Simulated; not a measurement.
# Rh, HSE06: a self-consistent calculation at fixed positions

Program: an electronic-structure code (development build), plane waves with its own PAW datasets. The cell is a known structure type with other elements put in, at an estimated volume. It was generated, and needn't be a real material.

## Input

Lengths are in Å, energies in eV and positions fractional. Keys for the starting density, mixing and convergence are left out.

```yaml
crystal:
  lattice:
    - [-1.581513, 1.581513, 1.302139]
    - [1.581513, -1.581513, 1.302139]
    - [1.581513, 1.581513, -1.302139]
  atoms:
    - { symbol: Rh, position: [0.0, 0.0, 0.0] }
kpoints:
  mp_grid: { grid: [6, 6, 5], shift: [0, 0, 0] }
magnetization:
  spin_polarized: false
scf:
  occupations: { method: fermi_dirac }
hamiltonian:
  pseudopotentials: { kind: paw }
  xc: hse06
basis:
  ecutwfc: 420
```

## Result

The hybrid ran on the mesh above. Its free energy and density were then corrected to a 9×9×8 mesh, by adding the change that a PBE run showed between the two meshes.

- Free energy: -6404.4558 eV per cell, -6404.4558 eV per atom (its zero depends on the PAW datasets)
- Valence electrons: 17
- k-points at the start of the run: 55
- Spin: not polarised

Electrons near each atom are the smooth valence density's integral over a sphere (radii in Å: Rh 1.40). The spheres may overlap, only waves up to 11 Å⁻¹ are summed, and the values aren't ionic charges.

| Atom | Electrons |
|---|---|
| Rh 1 | 16.66 |

Long-wave Fourier components of the smooth valence density, as its integral over the cell times exp(-iG·r), in electrons:

| h k l | d, Å | Re | Im |
|---|---|---|---|
| 1 -1 0 | 2.237 | 7.77 | 0.00 |
| 0 0 1 | 2.237 | 7.76 | 0.00 |
| 0 1 0 | 2.010 | 6.71 | 0.00 |
| 0 1 -1 | 2.010 | 6.71 | 0.00 |
| 1 0 0 | 2.010 | 6.71 | 0.00 |
| 1 0 -1 | 2.010 | 6.71 | 0.00 |
| 1 -1 -1 | 1.581 | 4.27 | 0.00 |
| 1 -1 1 | 1.581 | 4.27 | 0.00 |
| 1 1 -1 | 1.302 | 2.60 | 0.00 |
| 0 1 1 | 1.243 | 2.11 | 0.00 |
| 0 1 -2 | 1.243 | 2.12 | 0.00 |
| 1 0 -2 | 1.243 | 2.12 | 0.00 |
| 1 -2 0 | 1.243 | 2.13 | 0.00 |
| 1 -2 1 | 1.243 | 2.13 | 0.00 |

This state isn't known to be the ground state.
